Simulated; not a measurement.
# Rh4Sr2, LDA with spin-orbit coupling: a self-consistent calculation at fixed positions

Program: an electronic-structure code (development build), plane waves with its own PAW datasets. The cell is strained, with displaced atoms. It was generated, and needn't be a real material.

## Input

Lengths are in Å, energies in eV and positions fractional. Keys for the starting density, mixing and convergence are left out.

```yaml
crystal:
  lattice:
    - [0.023278, 3.668789, 3.89639]
    - [3.936588, -0.213447, 4.133115]
    - [3.806977, 3.775903, -0.083835]
  atoms:
    - { symbol: Rh, position: [0.617628, 0.643023, 0.605864], spin: 1, spin_axis: [0.70991, 0.70412, -0.01563] }
    - { symbol: Rh, position: [0.101525, 0.629913, 0.642139], spin: 1, spin_axis: [0.70991, 0.70412, -0.01563] }
    - { symbol: Rh, position: [0.607825, 0.626589, 0.123772], spin: 1, spin_axis: [0.70991, 0.70412, -0.01563] }
    - { symbol: Rh, position: [0.639884, 0.142837, 0.613218], spin: 1, spin_axis: [0.70991, 0.70412, -0.01563] }
    - { symbol: Sr, position: [0.016669, 0.00263, 0.001821] }
    - { symbol: Sr, position: [0.236632, 0.245086, 0.240471] }
kpoints:
  mp_grid: { grid: [4, 4, 4], shift: [0.5, 0.0, 0.0] }
magnetization:
  noncollinear: true
  spin_orbit: true
scf:
  occupations: { method: fermi_dirac }
hamiltonian:
  pseudopotentials: { kind: paw_fr }
  xc: lda
basis:
  ecutwfc: 420
```

## Result

- Free energy: -32012.1845 eV per cell, -5335.3641 eV per atom (its zero depends on the PAW datasets)
- Energy extrapolated to zero smearing: -32012.0599 eV per cell
- Valence electrons: 88
- k-points at the start of the run: 64
- Spin: spinor wavefunctions, with every site's spin moment under 0.01 μB

Electrons near each atom are the smooth valence density's integral over a sphere (radii in Å: Rh 1.40, Sr 1.40). The spheres may overlap, only waves up to 11 Å⁻¹ are summed, and the values aren't ionic charges.

| Atom | Electrons |
|---|---|
| Rh 1 | 16.17 |
| Rh 2 | 16.18 |
| Rh 3 | 16.18 |
| Rh 4 | 16.15 |
| Sr 5 | 8.19 |
| Sr 6 | 8.18 |

Long-wave Fourier components of the smooth valence density, as its integral over the cell times exp(-iG·r), in electrons:

| h k l | d, Å | Re | Im |
|---|---|---|---|
| 0 1 0 | 4.736 | -12.1 | 13.1 |
| 0 0 1 | 4.533 | -12.9 | 11.7 |
| 1 1 1 | 4.406 | -14.3 | -12.7 |
| 1 0 0 | 4.378 | -11.2 | 12.7 |
| 1 1 0 | 4.044 | 1.56 | -1.71 |
| 0 1 1 | 3.857 | -1.14 | -0.55 |
| 1 0 1 | 3.819 | -0.09 | -1.48 |
| 0 1 -1 | 2.895 | 8.56 | 0.37 |
| 1 2 1 | 2.844 | 8.64 | 4.07 |
| 1 -1 0 | 2.749 | 8.02 | 0.62 |
| 1 0 -1 | 2.741 | 8.28 | -6.13 |
| 1 1 2 | 2.680 | 7.78 | -3.90 |
| 2 1 1 | 2.671 | 7.28 | -2.50 |
| 1 2 0 | 2.506 | 18.5 | 12.3 |

This state isn't known to be the ground state.
